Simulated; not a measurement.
# Ni4F8, r2SCAN: a self-consistent calculation at fixed positions

Program: an electronic-structure code (development build), plane waves with its own PAW datasets. The cell is strained, with displaced atoms. It was generated, and needn't be a real material.

## Input

Lengths are in Å, energies in eV and positions fractional. Keys for the starting density, mixing and convergence are left out.

```yaml
crystal:
  lattice:
    - [4.860272, 0.007107, 0.00379]
    - [0.007107, 4.830396, 0.020987]
    - [0.005025, 0.027831, 6.338217]
  atoms:
    - { symbol: Ni, position: [0.945601, 0.017638, 0.994123] }
    - { symbol: Ni, position: [0.020387, 0.994725, 0.513831] }
    - { symbol: Ni, position: [0.506142, 0.506888, 0.259262] }
    - { symbol: Ni, position: [0.480219, 0.491279, 0.723269] }
    - { symbol: F, position: [0.279187, 0.294161, 0.999877] }
    - { symbol: F, position: [0.316884, 0.339286, 0.510237] }
    - { symbol: F, position: [0.213518, 0.843784, 0.274287] }
    - { symbol: F, position: [0.234934, 0.826515, 0.76626] }
    - { symbol: F, position: [0.693992, 0.668447, 0.982493] }
    - { symbol: F, position: [0.668071, 0.66764, 0.477004] }
    - { symbol: F, position: [0.810053, 0.174557, 0.243678] }
    - { symbol: F, position: [0.793392, 0.190748, 0.711859] }
kpoints:
  mp_grid: { grid: [4, 4, 3], shift: [0.0, 0.5, 0.5] }
magnetization:
  spin_polarized: false
scf:
  occupations: { method: cold, width: 0.0308 }
  lower_state_search: "off"
hamiltonian:
  pseudopotentials: { kind: paw }
  xc: r2scan
basis:
  ecutwfc: 500
```

## Result

- Free energy: -29854.1406 eV per cell, -2487.8451 eV per atom (its zero depends on the PAW datasets)
- Energy extrapolated to zero smearing: -29854.1403 eV per cell
- Valence electrons: 128
- k-points at the start of the run: 24
- Spin: not polarised

Electrons near each atom are the smooth valence density's integral over a sphere (radii in Å: Ni 1.38, F 0.96). The spheres may overlap, only waves up to 11 Å⁻¹ are summed, and the values aren't ionic charges.

| Atom | Electrons |
|---|---|
| Ni 1 | 17.29 |
| Ni 2 | 17.40 |
| Ni 3 | 17.58 |
| Ni 4 | 17.84 |
| F 5 | 6.66 |
| F 6 | 6.79 |
| F 7 | 6.68 |
| F 8 | 6.69 |
| F 9 | 6.69 |
| F 10 | 6.76 |
| F 11 | 6.71 |
| F 12 | 6.72 |

Long-wave Fourier components of the smooth valence density, as its integral over the cell times exp(-iG·r), in electrons:

| h k l | d, Å | Re | Im |
|---|---|---|---|
| 0 0 1 | 6.338 | -5.22 | 1.88 |
| 1 0 0 | 4.860 | -3.87 | 0.81 |
| 0 1 0 | 4.830 | 0.30 | -2.47 |
| 1 0 1 | 3.860 | 7.39 | 6.85 |
| 0 1 1 | 3.858 | 5.91 | -1.08 |
| 1 0 -1 | 3.854 | 1.43 | 5.51 |
| 0 1 -1 | 3.826 | 2.49 | -2.55 |
| 1 1 0 | 3.431 | 63.1 | -1.84 |
| 1 -1 0 | 3.421 | 60.6 | 5.83 |
| 0 0 2 | 3.169 | 1.27 | -2.39 |
| 1 1 1 | 3.027 | -11.1 | 3.36 |
| 1 -1 -1 | 3.017 | -2.28 | 6.45 |
| 1 1 -1 | 3.008 | -3.40 | 1.46 |
| 1 -1 1 | 3.004 | -4.14 | 6.50 |

This state isn't known to be the ground state.
